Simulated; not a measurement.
# Si4Tb2Rh4, PBE +U: a self-consistent calculation at fixed positions

Program: an electronic-structure code (development build), plane waves with its own PAW datasets. The cell matches entry 1538975 of the Crystallography Open Database, at 0.985 times its volume per atom.

## Input

Lengths are in Å, energies in eV and positions fractional. Keys for the starting density, mixing and convergence are left out.

```yaml
crystal:
  lattice:
    - [0.0, 0.0, 9.9104285]
    - [-4.01093748, 4.01093748, 0.0]
    - [2.00546874, 2.00546874, -4.95521425]
  atoms:
    - { symbol: Si, position: [0.375, 0.0, 0.0] }
    - { symbol: Si, position: [0.875, 0.5, 0.0] }
    - { symbol: Si, position: [0.125, 0.5, 0.0] }
    - { symbol: Si, position: [0.625, 0.0, 0.0] }
    - { symbol: Tb, position: [0.0, 0.0, 0.0], spin: 6.0 }
    - { symbol: Tb, position: [0.5, 0.5, 0.0], spin: -6.0 }
    - { symbol: Rh, position: [0.0, 0.75, 0.5], spin: 1.0 }
    - { symbol: Rh, position: [0.5, 0.25, 0.5], spin: -1.0 }
    - { symbol: Rh, position: [0.0, 0.25, 0.5], spin: 1.0 }
    - { symbol: Rh, position: [0.5, 0.75, 0.5], spin: -1.0 }
kpoints:
  mp_grid: { grid: [4, 3, 6], shift: [0.0, 0.0, 0.5] }
magnetization:
  spin_polarized: true
scf:
  occupations: { method: methfessel_paxton, width: 0.093 }
hamiltonian:
  pseudopotentials: { kind: paw }
  xc: pbe
  hubbard:
    projectors: all-electron-ortho-atomic
    sites:
      - { species: Rh, l: d, u_eff: 2.07 }
      - { species: Tb, l: f, u_eff: 6.54 }
basis:
  ecutwfc: 420
```

## Result

- Free energy: -48046.8947 eV per cell, -4804.6895 eV per atom (its zero depends on the PAW datasets)
- Energy extrapolated to zero smearing: -48046.8954 eV per cell
- Valence electrons: 122
- k-points at the start of the run: 36 (the crystal's symmetry wasn't imposed)
- Spin: collinear
- Total spin moment of the cell: about 0.0 μB

Electrons near each atom are the smooth valence density's integral over a sphere (radii in Å: Si 1.40, Tb 1.40, Rh 1.40). The spheres may overlap, only waves up to 11 Å⁻¹ are summed, and the values aren't ionic charges. The spin moments are the program's own, from other spheres that don't overlap.

| Atom | Electrons | Spin moment, μB |
|---|---|---|
| Si 1 | 3.99 | 0.00 |
| Si 2 | 3.99 | 0.00 |
| Si 3 | 3.99 | 0.00 |
| Si 4 | 3.99 | 0.00 |
| Tb 5 | 16.71 | 6.12 |
| Tb 6 | 16.71 | -6.12 |
| Rh 7 | 16.72 | 0.00 |
| Rh 8 | 16.72 | 0.00 |
| Rh 9 | 16.72 | 0.00 |
| Rh 10 | 16.72 | 0.00 |

Long-wave Fourier components of the smooth valence density, as its integral over the cell times exp(-iG·r), in electrons:

| h k l | d, Å | Re | Im |
|---|---|---|---|
| 2 0 -1 | 4.955 | -26.3 | 0.00 |
| 1 1 0 | 3.718 | 21.6 | 0.00 |
| 1 1 -1 | 3.718 | 21.6 | 0.00 |
| 1 -1 0 | 3.718 | 21.6 | 0.00 |
| 1 -1 -1 | 3.718 | 21.6 | 0.00 |
| 0 0 1 | 2.836 | -15.5 | 0.00 |
| 0 2 0 | 2.836 | -15.5 | 0.00 |
| 3 1 -2 | 2.550 | 21.6 | 0.00 |
| 3 1 -1 | 2.550 | 21.6 | 0.00 |
| 3 -1 -2 | 2.550 | 21.6 | 0.00 |
| 3 -1 -1 | 2.550 | 21.6 | 0.00 |
| 4 0 -2 | 2.478 | 52.5 | 0.00 |
| 2 0 0 | 2.462 | 54.4 | 0.00 |
| 2 0 -2 | 2.462 | 54.4 | 0.00 |

This state isn't known to be the ground state. An open f shell has many self-consistent states, and a run often ends in a higher one.
